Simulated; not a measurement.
# Fe2B2F6, a composed functional +U: a self-consistent calculation at fixed positions

Program: an electronic-structure code (development build), plane waves with its own PAW datasets. The cell is a known structure type with other elements put in, then strained and with its atoms displaced. It was generated, and needn't be a real material.

## Input

Lengths are in Å, energies in eV and positions fractional. Keys for the starting density, mixing and convergence are left out.

```yaml
crystal:
  lattice:
    - [4.995157, -0.023307, -0.021969]
    - [-2.517763, 4.33023, -0.038321]
    - [-0.009478, -2.938483, 5.244957]
  atoms:
    - { symbol: Fe, position: [0.000653, 0.005459, 0.004828], spin: 4.0 }
    - { symbol: Fe, position: [0.49652, 0.999797, 0.507187], spin: 4.0 }
    - { symbol: B, position: [0.244105, 0.497538, 0.7537] }
    - { symbol: B, position: [0.751466, 0.505322, 0.246344] }
    - { symbol: F, position: [0.540865, 0.490023, 0.745415] }
    - { symbol: F, position: [0.251373, 0.803244, 0.753484] }
    - { symbol: F, position: [0.958092, 0.209586, 0.756205] }
    - { symbol: F, position: [0.44314, 0.491086, 0.249721] }
    - { symbol: F, position: [0.745261, 0.196906, 0.246478] }
    - { symbol: F, position: [0.03565, 0.787648, 0.244814] }
kpoints:
  mp_grid: { grid: [4, 5, 4], shift: [0.0, 0.5, 0.5] }
magnetization:
  spin_polarized: true
scf:
  occupations: { method: fermi_dirac }
hamiltonian:
  pseudopotentials: { kind: paw }
  xc:
    exchange: { pbe: { weight: 1.0, kappa: 0.989, mu: 0.1606 } }
    correlation: { pbe: 1.0 }
  hubbard:
    projectors: all-electron-ortho-atomic
    sites: [{ species: Fe, l: d, u_eff: 1.04 }]
basis:
  ecutwfc: 420
```

## Result

- Free energy: -14036.9283 eV per cell, -1403.6928 eV per atom (its zero depends on the PAW datasets)
- Energy extrapolated to zero smearing: -14036.8491 eV per cell
- Valence electrons: 80
- k-points at the start of the run: 40
- Spin: collinear
- Total spin moment of the cell: about 4.9 μB

Electrons near each atom are the smooth valence density's integral over a sphere (radii in Å: Fe 1.40, B 1.15, F 0.96). The spheres may overlap, only waves up to 11 Å⁻¹ are summed, and the values aren't ionic charges. The spin moments are the program's own, from other spheres that don't overlap.

| Atom | Electrons | Spin moment, μB |
|---|---|---|
| Fe 1 | 15.30 | 2.76 |
| Fe 2 | 15.25 | 2.77 |
| B 3 | 4.07 | -0.14 |
| B 4 | 4.11 | -0.13 |
| F 5 | 6.76 | -0.01 |
| F 6 | 6.75 | -0.01 |
| F 7 | 6.79 | -0.01 |
| F 8 | 6.76 | -0.01 |
| F 9 | 6.74 | -0.01 |
| F 10 | 6.80 | -0.01 |

Long-wave Fourier components of the smooth valence density, as its integral over the cell times exp(-iG·r), in electrons:

| h k l | d, Å | Re | Im |
|---|---|---|---|
| 0 0 1 | 5.211 | 0.68 | 0.20 |
| 0 1 -1 | 4.186 | -0.10 | -0.80 |
| 1 -1 0 | 4.179 | 0.01 | -0.09 |
| 1 0 0 | 4.131 | 0.05 | -0.68 |
| 1 0 -1 | 3.802 | 17.4 | 1.22 |
| 1 -1 1 | 3.801 | 17.4 | -0.41 |
| 0 1 0 | 3.743 | 17.2 | -1.07 |
| 0 1 -2 | 2.931 | 29.0 | 1.60 |
| 1 -1 -1 | 2.899 | 28.3 | 1.67 |
| 1 0 1 | 2.867 | 29.7 | -0.76 |
| 0 0 2 | 2.606 | -10.0 | -1.84 |
| 1 0 -2 | 2.553 | -0.37 | -0.65 |
| 1 -1 2 | 2.542 | -0.75 | 0.31 |
| 0 1 1 | 2.505 | 0.54 | -0.15 |

This state isn't known to be the ground state.
